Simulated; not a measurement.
# H2Li2Si, PBE: a self-consistent calculation at fixed positions

Program: an electronic-structure code (development build), plane waves with its own PAW datasets. The cell is a crystal's, with a point defect. It was generated, and needn't be a real material.

## Input

Lengths are in Å, energies in eV and positions fractional. Keys for the starting density, mixing and convergence are left out.

```yaml
crystal:
  lattice:
    - [1.57175, 2.772235, 0.060762]
    - [-1.638496, 2.810771, 0.00539]
    - [0.090842, 0.062659, 5.141428]
  atoms:
    - { symbol: H, position: [0.347353, 0.36539, 0.588367] }
    - { symbol: Li, position: [0.687437, 0.670326, 0.388376] }
    - { symbol: Li, position: [0.305388, 0.30075, 0.234379] }
    - { symbol: H, position: [0.704788, 0.656323, 0.791793] }
    - { symbol: Si, position: [0.991688, 0.024104, 0.998213] }
kpoints:
  mp_grid: { grid: [6, 6, 4], shift: [0.5, 0.0, 0.0] }
magnetization:
  spin_polarized: false
scf:
  occupations: { method: fermi_dirac }
hamiltonian:
  pseudopotentials: { kind: paw }
  xc: pbe
basis:
  ecutwfc: 420
```

## Result

- Free energy: -1073.1716 eV per cell, -214.6343 eV per atom (its zero depends on the PAW datasets)
- Energy extrapolated to zero smearing: -1073.1558 eV per cell
- Valence electrons: 12
- k-points at the start of the run: 72
- Spin: not polarised

Electrons near each atom are the smooth valence density's integral over a sphere (radii in Å: H 0.66, Li 1.40, Si 1.40). The spheres may overlap, only waves up to 11 Å⁻¹ are summed, and the values aren't ionic charges.

| Atom | Electrons |
|---|---|
| H 1 | 0.59 |
| Li 2 | 3.06 |
| Li 3 | 3.79 |
| H 4 | 0.54 |
| Si 5 | 3.16 |

Long-wave Fourier components of the smooth valence density, as its integral over the cell times exp(-iG·r), in electrons:

| h k l | d, Å | Re | Im |
|---|---|---|---|
| 0 0 1 | 5.138 | 0.41 | -2.69 |
| 0 1 0 | 2.811 | -1.40 | -0.35 |
| 1 1 0 | 2.790 | -2.26 | -0.11 |
| 1 0 0 | 2.752 | -1.08 | -0.01 |
| 0 0 2 | 2.569 | -0.98 | 0.93 |
| 0 1 -1 | 2.486 | 2.14 | -1.35 |
| 1 1 1 | 2.478 | 1.41 | 1.91 |
| 1 0 1 | 2.470 | 0.33 | -0.10 |
| 0 1 1 | 2.447 | 0.40 | -0.31 |
| 1 1 -1 | 2.427 | 0.76 | -1.10 |
| 1 0 -1 | 2.384 | 1.81 | -1.33 |
| 1 0 2 | 1.919 | -1.75 | 0.67 |
| 0 1 -2 | 1.914 | 2.23 | 1.68 |
| 1 1 2 | 1.914 | 2.74 | -1.38 |

This state isn't known to be the ground state.
